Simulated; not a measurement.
# Se4GeHgCu2, a composed functional: a self-consistent calculation at fixed positions

Program: an electronic-structure code (development build), plane waves with its own PAW datasets. The cell is a known structure type with other elements put in, at an estimated volume. It was generated, and needn't be a real material.

## Input

Lengths are in Å, energies in eV and positions fractional. Keys for the starting density, mixing and convergence are left out.

```yaml
crystal:
  lattice:
    - [0.0, 5.778352, 0.0]
    - [5.778352, 0.0, 0.0]
    - [2.889176, 2.889176, -5.550737]
  atoms:
    - { symbol: Se, position: [0.4, 0.4, 0.7358] }
    - { symbol: Se, position: [0.6, 0.1358, 0.2642] }
    - { symbol: Se, position: [0.8642, 0.8642, 0.7358] }
    - { symbol: Se, position: [0.1358, 0.6, 0.2642] }
    - { symbol: Ge, position: [0.5, 0.5, 0.0] }
    - { symbol: Hg, position: [0.0, 0.0, 0.0] }
    - { symbol: Cu, position: [0.75, 0.25, 0.5] }
    - { symbol: Cu, position: [0.25, 0.75, 0.5] }
kpoints:
  mp_grid: { grid: [4, 4, 3], shift: [0.0, 0.0, 0.5] }
magnetization:
  spin_polarized: false
scf:
  occupations: { method: fermi_dirac }
  lower_state_search: "off"
hamiltonian:
  pseudopotentials: { kind: paw }
  xc: { exchange: { pbe: 0.62, rpbe: 0.38 }, correlation: pbe }
basis:
  ecutwfc: 420
```

## Result

- Free energy: -53257.7720 eV per cell, -6657.2215 eV per atom (its zero depends on the PAW datasets)
- Energy extrapolated to zero smearing: -53257.7645 eV per cell
- Valence electrons: 136
- k-points at the start of the run: 17
- Spin: not polarised

Electrons near each atom are the smooth valence density's integral over a sphere (radii in Å: Se 1.40, Ge 1.40, Hg 1.40, Cu 1.40). The spheres may overlap, only waves up to 11 Å⁻¹ are summed, and the values aren't ionic charges.

| Atom | Electrons |
|---|---|
| Se 1 | 15.13 |
| Se 2 | 15.13 |
| Se 3 | 15.13 |
| Se 4 | 15.13 |
| Ge 5 | 13.03 |
| Hg 6 | 18.61 |
| Cu 7 | 18.55 |
| Cu 8 | 18.55 |

Long-wave Fourier components of the smooth valence density, as its integral over the cell times exp(-iG·r), in electrons:

| h k l | d, Å | Re | Im |
|---|---|---|---|
| 0 0 1 | 5.551 | -10.5 | 0.00 |
| 0 1 0 | 5.126 | 0.63 | 0.00 |
| 0 1 1 | 5.126 | 0.63 | 0.00 |
| 1 0 0 | 5.126 | 0.63 | 0.00 |
| 1 0 1 | 5.126 | 0.63 | 0.00 |
| 1 1 1 | 4.086 | -5.72 | 0.00 |
| 1 -1 0 | 4.086 | -5.72 | 0.00 |
| 1 1 0 | 3.291 | 53.7 | 45.2 |
| 1 1 2 | 3.291 | 53.7 | -45.2 |
| 1 -1 1 | 3.291 | 53.7 | 45.2 |
| 1 -1 -1 | 3.291 | 53.7 | -45.2 |
| 0 1 2 | 3.116 | 7.13 | 0.00 |
| 0 1 -1 | 3.116 | 7.13 | 0.00 |
| 1 0 2 | 3.116 | 7.13 | 0.00 |

This state isn't known to be the ground state.
